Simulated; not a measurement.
# Au2SrSb2, PBEsol with spin-orbit coupling: a self-consistent calculation at fixed positions

Program: an electronic-structure code (development build), plane waves with its own PAW datasets. The cell is a known structure type with other elements put in, at an estimated volume. It was generated, and needn't be a real material.

## Input

Lengths are in Å, energies in eV and positions fractional. Keys for the starting density, mixing and convergence are left out.

```yaml
crystal:
  lattice:
    - [2.317003, 4.013162, 0.0]
    - [-2.317003, 4.013162, 0.0]
    - [0.0, 0.0, 7.945775]
  atoms:
    - { symbol: Au, position: [0.3333, 0.3334, 0.6311] }
    - { symbol: Au, position: [0.6667, 0.6666, 0.3689] }
    - { symbol: Sr, position: [0.0, 0.0, 0.0] }
    - { symbol: Sb, position: [0.3333, 0.3334, 0.2688] }
    - { symbol: Sb, position: [0.6667, 0.6666, 0.7312] }
kpoints:
  mp_grid: { grid: [5, 5, 3], shift: [0.0, 0.0, 0.0] }
magnetization:
  noncollinear: true
  spin_orbit: true
scf:
  occupations: { method: gaussian, width: 0.0144 }
hamiltonian:
  pseudopotentials: { kind: paw_fr }
  xc: pbesol
basis:
  ecutwfc: 420
```

## Result

- Free energy: -42403.0195 eV per cell, -8480.6039 eV per atom (its zero depends on the PAW datasets)
- Energy extrapolated to zero smearing: -42403.0184 eV per cell
- Valence electrons: 78
- k-points at the start of the run: 24
- Spin: spinor wavefunctions, with every site's spin moment under 0.01 μB

Electrons near each atom are the smooth valence density's integral over a sphere (radii in Å: Au 1.40, Sr 1.40, Sb 1.40). The spheres may overlap, only waves up to 11 Å⁻¹ are summed, and the values aren't ionic charges.

| Atom | Electrons |
|---|---|
| Au 1 | 17.76 |
| Au 2 | 17.76 |
| Sr 3 | 7.98 |
| Sb 4 | 13.11 |
| Sb 5 | 13.11 |

Long-wave Fourier components of the smooth valence density, as its integral over the cell times exp(-iG·r), in electrons:

| h k l | d, Å | Re | Im |
|---|---|---|---|
| 0 0 1 | 7.946 | -18.6 | 0.00 |
| 0 1 0 | 4.013 | -19.1 | 0.00 |
| 1 0 0 | 4.013 | -19.1 | 0.00 |
| 1 1 0 | 4.013 | -19.1 | 0.00 |
| 0 0 2 | 3.973 | -17.2 | 0.00 |
| 0 1 1 | 3.582 | 15.3 | 0.00 |
| 0 1 -1 | 3.582 | 16.0 | 0.00 |
| 1 0 1 | 3.582 | 15.3 | 0.00 |
| 1 0 -1 | 3.582 | 16.0 | 0.00 |
| 1 1 1 | 3.582 | 16.0 | 0.00 |
| 1 1 -1 | 3.582 | 15.3 | 0.00 |
| 0 1 2 | 2.823 | -2.34 | 0.00 |
| 0 1 -2 | 2.823 | 29.0 | 0.00 |
| 1 0 2 | 2.823 | -2.36 | 0.00 |

This state isn't known to be the ground state.
